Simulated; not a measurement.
# GaO2Cu, a composed functional: a self-consistent calculation at fixed positions

Program: an electronic-structure code (development build), plane waves with its own PAW datasets. The cell is strained, with displaced atoms. It was generated, and needn't be a real material.

## Input

Lengths are in Å, energies in eV and positions fractional. Keys for the starting density, mixing and convergence are left out.

```yaml
crystal:
  lattice:
    - [0.758557, -1.36071, -2.585747]
    - [-0.008097, 1.53721, -2.575182]
    - [5.17202, 1.354852, 2.600847]
  atoms:
    - { symbol: Ga, position: [0.520318, 0.479813, 0.501194] }
    - { symbol: O, position: [0.113951, 0.096086, 0.323944] }
    - { symbol: O, position: [0.899706, 0.868771, 0.671519] }
    - { symbol: Cu, position: [0.982292, 0.008269, 0.999416], spin: 1.0 }
kpoints:
  mp_grid: { grid: [4, 4, 2], shift: [0, 0, 0] }
magnetization:
  spin_polarized: true
scf:
  occupations: { method: fermi_dirac }
hamiltonian:
  pseudopotentials: { kind: paw }
  xc:
    exchange: hjs_pbesol
    correlation: pbesol
    exx: { coeff: 0.214, omega: 0.275 }
basis:
  ecutwfc: 420
```

## Result

The hybrid ran on the mesh above. Its free energy and density were then corrected to a 7×7×3 mesh, by adding the change that a PBEsol run showed between the two meshes.

- Free energy: -11475.4262 eV per cell, -2868.8566 eV per atom (its zero depends on the PAW datasets)
- Valence electrons: 44
- k-points at the start of the run: 20
- Spin: collinear, with every site's spin moment under 0.01 μB

Electrons near each atom are the smooth valence density's integral over a sphere (radii in Å: Ga 1.40, O 0.95, Cu 1.40). The spheres may overlap, only waves up to 11 Å⁻¹ are summed, and the values aren't ionic charges.

| Atom | Electrons |
|---|---|
| Ga 1 | 12.87 |
| O 2 | 5.77 |
| O 3 | 5.78 |
| Cu 4 | 18.95 |

Long-wave Fourier components of the smooth valence density, as the integral over the cell of the density times exp(-iG·r), in electrons:

| h k l | d, Å | Re | Im |
|---|---|---|---|
| 0 0 1 | 5.672 | 0.94 | 0.07 |
| 0 0 2 | 2.836 | 18.0 | -0.16 |
| 1 1 -1 | 2.582 | 11.5 | 1.03 |
| 1 0 0 | 2.577 | 11.5 | 2.28 |
| 0 1 0 | 2.559 | 11.2 | -1.07 |
| 1 0 -1 | 2.494 | 22.7 | 0.36 |
| 1 1 0 | 2.489 | 22.7 | 0.88 |
| 0 1 -1 | 2.483 | 23.0 | 0.53 |
| 1 1 -2 | 2.232 | 13.6 | 0.50 |
| 1 0 1 | 2.222 | 13.4 | 0.57 |
| 0 1 1 | 2.206 | 13.4 | -0.49 |
| 1 0 -2 | 2.071 | -1.52 | 2.47 |
| 0 1 -2 | 2.068 | -1.51 | -2.22 |
| 1 1 1 | 2.063 | -1.48 | 0.31 |

This state isn't known to be the ground state.
